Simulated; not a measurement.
# S4Bi4Cl4, PBE: a self-consistent calculation at fixed positions

Program: an electronic-structure code (development build), plane waves with its own PAW datasets. The cell is a slab in vacuum. It was generated, and needn't be a real material.

## Input

Lengths are in Å, energies in eV and positions fractional. Keys for the starting density, mixing and convergence are left out.

```yaml
crystal:
  lattice:
    - [11.121686, 0.0, 0.0]
    - [-0.025988, -7.844351, 0.0]
    - [0.0, 0.0, 16.61574]
  atoms:
    - { symbol: S, position: [0.050817, 0.825202, 0.011228] }
    - { symbol: S, position: [0.542417, 0.676875, 0.008498] }
    - { symbol: S, position: [0.527669, 0.339283, 0.141252] }
    - { symbol: S, position: [0.022113, 0.174407, 0.144721] }
    - { symbol: Bi, position: [0.245172, 0.148709, 0.211256] }
    - { symbol: Bi, position: [0.753934, 0.370361, 0.218863] }
    - { symbol: Bi, position: [0.455261, 0.649178, 0.171171] }
    - { symbol: Bi, position: [0.945869, 0.869845, 0.16212] }
    - { symbol: Cl, position: [0.839164, 0.528834, 0.065251] }
    - { symbol: Cl, position: [0.34364, 0.985484, 0.062287] }
    - { symbol: Cl, position: [0.742218, 0.037652, 0.092494] }
    - { symbol: Cl, position: [0.237374, 0.494971, 0.098549] }
kpoints:
  mp_grid: { grid: [2, 3, 1], shift: [0.0, 0.5, 0.0] }
magnetization:
  spin_polarized: false
scf:
  occupations: { method: gaussian, width: 0.1748 }
  lower_state_search: "off"
hamiltonian:
  pseudopotentials: { kind: paw }
  xc: pbe
basis:
  ecutwfc: 420
```

## Result

- Free energy: -57508.9159 eV per cell, -4792.4097 eV per atom (its zero depends on the PAW datasets)
- Energy extrapolated to zero smearing: -57508.7762 eV per cell
- Valence electrons: 112
- k-points at the start of the run: 4
- Spin: not polarised

Electrons near each atom are the smooth valence density's integral over a sphere (radii in Å: S 1.32, Bi 1.40, Cl 1.28). The spheres may overlap, only waves up to 11 Å⁻¹ are summed, and the values aren't ionic charges.

| Atom | Electrons |
|---|---|
| S 1 | 4.86 |
| S 2 | 4.83 |
| S 3 | 5.03 |
| S 4 | 5.11 |
| Bi 5 | 12.54 |
| Bi 6 | 12.53 |
| Bi 7 | 12.57 |
| Bi 8 | 12.61 |
| Cl 9 | 6.01 |
| Cl 10 | 6.01 |
| Cl 11 | 6.05 |
| Cl 12 | 6.03 |

Long-wave Fourier components of the smooth valence density, as the integral over the cell of the density times exp(-iG·r), in electrons:

| h k l | d, Å | Re | Im |
|---|---|---|---|
| 0 0 1 | 16.616 | 64.3 | -76.3 |
| 1 0 0 | 11.122 | 0.51 | 0.83 |
| 1 0 1 | 9.242 | 1.25 | -0.44 |
| 1 0 -1 | 9.242 | -0.23 | 0.47 |
| 0 0 2 | 8.308 | -15.3 | -68.0 |
| 0 1 0 | 7.844 | -0.45 | 0.26 |
| 0 1 1 | 7.094 | -7.90 | 10.4 |
| 0 1 -1 | 7.094 | 9.90 | 8.23 |
| 1 0 2 | 6.656 | 0.10 | -1.49 |
| 1 0 -2 | 6.656 | 0.33 | 0.67 |
| 1 -1 0 | 6.420 | 17.3 | -9.70 |
| 1 1 0 | 6.400 | 17.0 | -12.9 |
| 1 -1 1 | 5.989 | 0.78 | -16.4 |
| 1 -1 -1 | 5.989 | 15.5 | 12.3 |

This state isn't known to be the ground state.
